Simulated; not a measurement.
# Li2Pb2Pr, PBE: a self-consistent calculation at fixed positions

Program: an electronic-structure code (development build), plane waves with its own PAW datasets. The cell is a known structure type with other elements put in, then strained and with its atoms displaced. It was generated, and needn't be a real material.

## Input

Lengths are in Å, energies in eV and positions fractional. Keys for the starting density, mixing and convergence are left out.

```yaml
crystal:
  lattice:
    - [0.031334, 4.300227, -0.063751]
    - [4.433433, 0.031334, 0.021221]
    - [2.206896, 2.242347, -5.273656]
  atoms:
    - { symbol: Li, position: [0.730928, 0.208227, 0.512347] }
    - { symbol: Li, position: [0.221427, 0.781253, 0.499465] }
    - { symbol: Pb, position: [0.280423, 0.357201, 0.32796] }
    - { symbol: Pb, position: [0.632796, 0.659019, 0.698633] }
    - { symbol: Pr, position: [0.00411, 0.963954, 0.034107] }
kpoints:
  mp_grid: { grid: [5, 5, 4], shift: [0.5, 0.5, 0.0] }
magnetization:
  spin_polarized: true
scf:
  occupations: { method: fermi_dirac }
hamiltonian:
  pseudopotentials: { kind: paw }
  xc: pbe
basis:
  ecutwfc: 420
```

## Result

- Free energy: -31156.3613 eV per cell, -6231.2723 eV per atom (its zero depends on the PAW datasets)
- Energy extrapolated to zero smearing: -31156.2550 eV per cell
- Valence electrons: 47
- k-points at the start of the run: 51
- Spin: collinear
- Total spin moment of the cell: about 2.4 μB

Electrons near each atom are the smooth valence density's integral over a sphere (radii in Å: Li 1.40, Pb 1.40, Pr 1.40). The spheres may overlap, only waves up to 11 Å⁻¹ are summed, and the values aren't ionic charges. The spin moments are the program's own, from other spheres that don't overlap.

| Atom | Electrons | Spin moment, μB |
|---|---|---|
| Li 1 | 3.82 | 0.00 |
| Li 2 | 3.68 | 0.00 |
| Pb 3 | 12.32 | 0.00 |
| Pb 4 | 12.28 | 0.00 |
| Pr 5 | 10.42 | 2.20 |

Long-wave Fourier components of the smooth valence density, as its integral over the cell times exp(-iG·r), in electrons:

| h k l | d, Å | Re | Im |
|---|---|---|---|
| 0 0 1 | 5.250 | -4.46 | -1.12 |
| 0 1 0 | 4.099 | -2.60 | 2.43 |
| 0 1 1 | 4.069 | -2.91 | 1.45 |
| 1 0 1 | 4.020 | -4.96 | -4.26 |
| 1 0 0 | 3.938 | -0.39 | -2.49 |
| 1 1 1 | 3.109 | 17.4 | 1.49 |
| 1 -1 0 | 3.064 | 16.1 | 2.94 |
| 0 1 -1 | 2.761 | 16.8 | 2.48 |
| 1 0 2 | 2.754 | 17.8 | -0.76 |
| 0 1 2 | 2.734 | 18.4 | -3.91 |
| 1 1 2 | 2.692 | 3.88 | -0.92 |
| 1 -1 1 | 2.679 | 4.43 | -2.61 |
| 1 0 -1 | 2.676 | 17.0 | 5.48 |
| 1 1 0 | 2.658 | 2.03 | 0.23 |

This state isn't known to be the ground state. An open f shell has many self-consistent states, and a run often ends in a higher one.
